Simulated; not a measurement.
# CaF6Ti, revPBE +U with spin-orbit coupling: a self-consistent calculation at fixed positions

Program: an electronic-structure code (development build), plane waves with its own PAW datasets. The cell matches entry 1533036 of the Crystallography Open Database, at 0.984 times its volume per atom.

## Input

Lengths are in Å, energies in eV and positions fractional. Keys for the starting density, mixing and convergence are left out.

```yaml
crystal:
  lattice:
    - [2.869664, 1.656797, 4.68614]
    - [-2.869664, 1.656797, 4.68614]
    - [-2.869664, -4.970402, 0.0]
  atoms:
    - { symbol: Ca, position: [0.0, 0.5, 0.5] }
    - { symbol: F, position: [0.468, 0.724, 0.234] }
    - { symbol: F, position: [0.958, 0.234, 0.724] }
    - { symbol: F, position: [0.958, 0.234, 0.234] }
    - { symbol: F, position: [0.532, 0.276, 0.766] }
    - { symbol: F, position: [0.042, 0.766, 0.766] }
    - { symbol: F, position: [0.042, 0.766, 0.276] }
    - { symbol: Ti, position: [0.0, 0.0, 0.0], spin: 1, spin_axis: [-0.5, -0.86603, 0.0] }
kpoints:
  mp_grid: { grid: [5, 4, 4], shift: [0.0, 0.5, 0.5] }
magnetization:
  noncollinear: true
  spin_orbit: true
scf:
  occupations: { method: fermi_dirac, width: 0.0949 }
hamiltonian:
  pseudopotentials: { kind: paw_fr }
  xc: revpbe
  hubbard:
    projectors: all-electron-ortho-atomic
    sites: [{ species: Ti, l: d, u_eff: 3.22 }]
basis:
  ecutwfc: 420
```

## Result

- Free energy: -9191.1199 eV per cell, -1148.8900 eV per atom (its zero depends on the PAW datasets)
- Energy extrapolated to zero smearing: -9191.1199 eV per cell
- Valence electrons: 64
- k-points at the start of the run: 40
- Spin: spinor wavefunctions, with every site's spin moment under 0.01 μB

Electrons near each atom are the smooth valence density's integral over a sphere (radii in Å: Ca 1.40, F 0.96, Ti 1.40). The spheres may overlap, only waves up to 11 Å⁻¹ are summed, and the values aren't ionic charges.

| Atom | Electrons |
|---|---|
| Ca 1 | 8.76 |
| F 2 | 6.75 |
| F 3 | 6.75 |
| F 4 | 6.75 |
| F 5 | 6.75 |
| F 6 | 6.75 |
| F 7 | 6.75 |
| Ti 8 | 11.81 |

Eigenvalues of the Hubbard occupation matrices (spin and orbital together):

- Ti 8 3d: 0.14 0.14 0.15 0.15 0.15 0.15 0.26 0.26 0.26 0.26

Long-wave Fourier components of the smooth valence density, as the integral over the cell of the density times exp(-iG·r), in electrons:

| h k l | d, Å | Re | Im |
|---|---|---|---|
| 0 0 1 | 4.686 | 2.06 | 0.00 |
| 1 0 -1 | 4.686 | 2.06 | 0.00 |
| 0 1 0 | 4.686 | 2.06 | 0.00 |
| 1 1 0 | 4.686 | 15.5 | 0.00 |
| 1 0 0 | 4.058 | 27.1 | 0.00 |
| 0 1 1 | 4.058 | 27.1 | 0.00 |
| 1 1 -1 | 4.058 | 27.1 | 0.00 |
| 1 1 1 | 2.870 | 2.32 | 0.00 |
| 1 -1 -1 | 2.870 | 1.45 | 0.00 |
| 1 0 -2 | 2.870 | 1.45 | 0.00 |
| 0 1 -1 | 2.870 | 1.45 | 0.00 |
| 2 1 -1 | 2.870 | 2.32 | 0.00 |
| 1 2 0 | 2.870 | 2.32 | 0.00 |
| 0 1 2 | 2.447 | -2.20 | 0.00 |

This state isn't known to be the ground state.
